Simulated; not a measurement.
# Rh2Fe2, r2SCAN: a self-consistent calculation at fixed positions

Program: an electronic-structure code (development build), plane waves with its own PAW datasets. The cell is strained, with displaced atoms. It was generated, and needn't be a real material.

## Input

Lengths are in Å, energies in eV and positions fractional. Keys for the starting density, mixing and convergence are left out.

```yaml
crystal:
  lattice:
    - [2.955819, 0.007305, -2.968465]
    - [0.019181, 2.883568, 0.011877]
    - [2.912409, 0.031058, 2.925055]
  atoms:
    - { symbol: Rh, position: [0.014671, 0.458548, 0.568736], spin: 1.0 }
    - { symbol: Rh, position: [0.512668, 0.496503, 0.037291], spin: 1.0 }
    - { symbol: Fe, position: [0.928792, 0.93875, 0.99244], spin: 4.0 }
    - { symbol: Fe, position: [0.466332, 0.035112, 0.580331], spin: 4.0 }
kpoints:
  mp_grid: { grid: [4, 6, 4], shift: [0.0, 0.0, 0.0] }
magnetization:
  spin_polarized: true
scf:
  occupations: { method: fermi_dirac }
hamiltonian:
  pseudopotentials: { kind: paw }
  xc: r2scan
basis:
  ecutwfc: 500
```

## Result

- Free energy: -21801.2211 eV per cell, -5450.3053 eV per atom (its zero depends on the PAW datasets)
- Energy extrapolated to zero smearing: -21801.1761 eV per cell
- Valence electrons: 66
- k-points at the start of the run: 52
- Spin: collinear
- Total spin moment of the cell: about 8.5 μB

Electrons near each atom are the smooth valence density's integral over a sphere (radii in Å: Rh 1.40, Fe 1.40). The spheres may overlap, only waves up to 11 Å⁻¹ are summed, and the values aren't ionic charges. The spin moments are the program's own, from other spheres that don't overlap.

| Atom | Electrons | Spin moment, μB |
|---|---|---|
| Rh 1 | 16.75 | 1.00 |
| Rh 2 | 16.78 | 1.00 |
| Fe 3 | 16.38 | 3.12 |
| Fe 4 | 16.15 | 3.18 |

Long-wave Fourier components of the smooth valence density, as the integral over the cell of the density times exp(-iG·r), in electrons:

| h k l | d, Å | Re | Im |
|---|---|---|---|
| 1 0 0 | 4.189 | -1.02 | 2.79 |
| 0 0 1 | 4.127 | 2.49 | 9.49 |
| 1 0 -1 | 2.946 | -1.52 | 6.68 |
| 1 0 1 | 2.934 | 1.54 | 10.7 |
| 0 1 0 | 2.883 | 0.79 | -1.16 |
| 0 1 1 | 2.381 | 1.63 | 10.9 |
| 1 1 0 | 2.379 | -3.09 | 5.39 |
| 1 -1 0 | 2.371 | 1.37 | -1.41 |
| 0 1 -1 | 2.347 | -1.81 | 3.72 |
| 2 0 0 | 2.095 | 27.4 | 7.96 |
| 1 1 1 | 2.070 | 26.5 | -1.44 |
| 1 -1 -1 | 2.069 | 27.7 | 8.56 |
| 0 0 2 | 2.064 | 23.9 | -14.9 |
| 1 1 -1 | 2.052 | 26.1 | 15.3 |

This state isn't known to be the ground state.
